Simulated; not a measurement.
# Te4Pb2Ge, a composed functional: a self-consistent calculation at fixed positions

Program: an electronic-structure code (development build), plane waves with its own PAW datasets. The cell is a known structure type with other elements put in, at an estimated volume. It was generated, and needn't be a real material.

## Input

Lengths are in Å, energies in eV and positions fractional. Keys for the starting density, mixing and convergence are left out.

```yaml
crystal:
  lattice:
    - [4.329828, 0.0, 0.0]
    - [-2.164914, 3.749742, 0.0]
    - [-2.164914, 1.249914, 13.218793]
  atoms:
    - { symbol: Te, position: [0.289, 0.711, 0.867] }
    - { symbol: Te, position: [0.711, 0.289, 0.133] }
    - { symbol: Pb, position: [0.425, 0.575, 0.275] }
    - { symbol: Pb, position: [0.575, 0.425, 0.725] }
    - { symbol: Ge, position: [0.0, 0.0, 0.0] }
    - { symbol: Te, position: [0.136, 0.864, 0.408] }
    - { symbol: Te, position: [0.864, 0.136, 0.592] }
kpoints:
  mp_grid: { grid: [3, 3, 1], shift: [0, 0, 0] }
magnetization:
  spin_polarized: false
scf:
  occupations: { method: gaussian, width: 0.0574 }
hamiltonian:
  pseudopotentials: { kind: paw }
  xc: { exchange: pbe, correlation: pbe, exx: { coeff: 0.423 } }
basis:
  ecutwfc: 420
```

## Result

The hybrid ran on the mesh above. Its free energy and density were then corrected to a 5×5×2 mesh, by adding the change that a PBE run showed between the two meshes.

- Free energy: -56055.6361 eV per cell, -8007.9480 eV per atom (its zero depends on the PAW datasets)
- Valence electrons: 106
- k-points at the start of the run: 4
- Spin: not polarised

Electrons near each atom are the smooth valence density's integral over a sphere (radii in Å: Te 1.40, Pb 1.40, Ge 1.40). The spheres may overlap, only waves up to 11 Å⁻¹ are summed, and the values aren't ionic charges.

| Atom | Electrons |
|---|---|
| Te 1 | 14.09 |
| Te 2 | 14.09 |
| Pb 3 | 11.93 |
| Pb 4 | 11.93 |
| Ge 5 | 12.42 |
| Te 6 | 14.00 |
| Te 7 | 14.00 |

Long-wave Fourier components of the smooth valence density, as its integral over the cell times exp(-iG·r), in electrons:

| h k l | d, Å | Re | Im |
|---|---|---|---|
| 0 0 1 | 13.219 | 4.24 | 0.00 |
| 0 0 2 | 6.609 | -1.56 | 0.00 |
| 0 0 3 | 4.406 | 4.91 | 0.00 |
| 1 0 0 | 3.733 | 3.70 | 0.00 |
| 1 -1 -1 | 3.733 | 3.70 | 0.00 |
| 0 1 0 | 3.733 | 3.70 | 0.00 |
| 1 0 -1 | 3.684 | -1.29 | 0.00 |
| 0 1 1 | 3.684 | -1.29 | 0.00 |
| 1 -1 0 | 3.684 | -1.28 | 0.00 |
| 0 1 -1 | 3.507 | -3.55 | 0.00 |
| 1 0 1 | 3.507 | -3.55 | 0.00 |
| 1 -1 -2 | 3.507 | -3.55 | 0.00 |
| 0 1 2 | 3.390 | -6.31 | 0.00 |
| 1 0 -2 | 3.390 | -6.31 | 0.00 |

This state isn't known to be the ground state.
